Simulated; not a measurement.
# RuSc, PBE: a self-consistent calculation at fixed positions

Program: an electronic-structure code (development build), plane waves with its own PAW datasets. The cell is a known structure type with other elements put in, then strained and with its atoms displaced. It was generated, and needn't be a real material.

## Input

Lengths are in Å, energies in eV and positions fractional. Keys for the starting density, mixing and convergence are left out.

```yaml
crystal:
  lattice:
    - [3.159717, 0.045289, 0.042133]
    - [0.045289, 3.291042, -0.021265]
    - [0.042133, -0.021265, 3.120461]
  atoms:
    - { symbol: Ru, position: [0.519621, 0.533959, 0.4901] }
    - { symbol: Sc, position: [0.964836, 0.986192, 0.00766] }
kpoints:
  mp_grid: { grid: [6, 6, 6], shift: [0.0, 0.0, 0.0] }
magnetization:
  spin_polarized: false
scf:
  occupations: { method: gaussian, width: 0.0662 }
  lower_state_search: "off"
hamiltonian:
  pseudopotentials: { kind: paw }
  xc: pbe
basis:
  ecutwfc: 420
```

## Result

- Free energy: -8015.4118 eV per cell, -4007.7059 eV per atom (its zero depends on the PAW datasets)
- Energy extrapolated to zero smearing: -8015.4101 eV per cell
- Valence electrons: 27
- k-points at the start of the run: 112
- Spin: not polarised

Electrons near each atom are the smooth valence density's integral over a sphere (radii in Å: Ru 1.40, Sc 1.40). The spheres may overlap, only waves up to 11 Å⁻¹ are summed, and the values aren't ionic charges.

| Atom | Electrons |
|---|---|
| Ru 1 | 15.24 |
| Sc 2 | 9.95 |

Long-wave Fourier components of the smooth valence density, as its integral over the cell times exp(-iG·r), in electrons:

| h k l | d, Å | Re | Im |
|---|---|---|---|
| 0 1 0 | 3.290 | -3.44 | 2.85 |
| 1 0 0 | 3.158 | -3.59 | 2.73 |
| 0 0 1 | 3.119 | -3.45 | -0.95 |
| 1 1 0 | 2.311 | 11.4 | -0.91 |
| 0 1 -1 | 2.279 | 11.5 | -1.28 |
| 1 0 1 | 2.250 | 11.6 | 0.39 |
| 0 1 1 | 2.248 | 11.6 | -0.86 |
| 1 -1 0 | 2.247 | 11.6 | 1.26 |
| 1 0 -1 | 2.190 | 10.9 | -0.02 |
| 1 1 1 | 1.866 | -1.33 | 2.31 |
| 1 -1 1 | 1.848 | -1.32 | -0.44 |
| 1 1 -1 | 1.848 | -1.19 | 3.18 |
| 1 -1 -1 | 1.799 | -1.31 | 0.50 |
| 0 2 0 | 1.645 | 6.40 | -1.10 |

This state isn't known to be the ground state.
